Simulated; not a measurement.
# VO, PBE +U: a self-consistent calculation at fixed positions

Program: an electronic-structure code (development build), plane waves with its own PAW datasets. The cell is a known structure type with other elements put in, at an estimated volume. It was generated, and needn't be a real material.

## Input

Lengths are in Å, energies in eV and positions fractional. Keys for the starting density, mixing and convergence are left out.

```yaml
crystal:
  lattice:
    - [0.0, 2.15555155, 2.15555155]
    - [2.15555155, 0.0, 2.15555155]
    - [2.15555155, 2.15555155, 0.0]
  atoms:
    - { symbol: V, position: [0.0, 0.0, 0.0], spin: 3.0 }
    - { symbol: O, position: [0.5, 0.5, 0.5] }
kpoints:
  mp_grid: { grid: [7, 7, 7], shift: [0.0, 0.0, 0.0] }
magnetization:
  spin_polarized: true
scf:
  occupations: { method: fermi_dirac }
hamiltonian:
  pseudopotentials: { kind: paw }
  xc: pbe
  hubbard:
    projectors: all-electron-ortho-atomic
    sites: [{ species: V, l: d, u_eff: 3.27 }]
basis:
  ecutwfc: 420
```

## Result

- Free energy: -3478.9128 eV per cell, -1739.4564 eV per atom (its zero depends on the PAW datasets)
- Energy extrapolated to zero smearing: -3478.9127 eV per cell
- Valence electrons: 19
- k-points at the start of the run: 20
- Spin: collinear
- Total spin moment of the cell: about 3.0 μB

Electrons near each atom are the smooth valence density's integral over a sphere (radii in Å: V 1.40, O 0.95). The spheres may overlap, only waves up to 11 Å⁻¹ are summed, and the values aren't ionic charges. The spin moments are the program's own, from other spheres that don't overlap.

| Atom | Electrons | Spin moment, μB |
|---|---|---|
| V 1 | 12.40 | 2.28 |
| O 2 | 5.79 | 0.07 |

Eigenvalues of the Hubbard occupation matrices (spin up; spin down):

- V 1 3d: 0.14 0.14 0.99 0.99 0.99; 0.04 0.04 0.04 0.12 0.12

Long-wave Fourier components of the smooth valence density, as its integral over the cell times exp(-iG·r), in electrons:

| h k l | d, Å | Re | Im |
|---|---|---|---|
| 0 0 1 | 2.489 | 3.39 | 0.00 |
| 0 1 0 | 2.489 | 3.39 | 0.00 |
| 1 0 0 | 2.489 | 3.39 | 0.00 |
| 1 1 1 | 2.489 | 3.39 | 0.00 |
| 0 1 1 | 2.156 | 9.69 | 0.00 |
| 1 0 1 | 2.156 | 9.69 | 0.00 |
| 1 1 0 | 2.156 | 9.69 | 0.00 |
| 0 1 -1 | 1.524 | 5.81 | 0.00 |
| 1 0 -1 | 1.524 | 5.81 | 0.00 |
| 1 1 2 | 1.524 | 5.81 | 0.00 |
| 1 2 1 | 1.524 | 5.81 | 0.00 |
| 1 -1 0 | 1.524 | 5.81 | 0.00 |
| 2 1 1 | 1.524 | 5.81 | 0.00 |
| 0 1 2 | 1.300 | 1.54 | 0.00 |

This state isn't known to be the ground state.
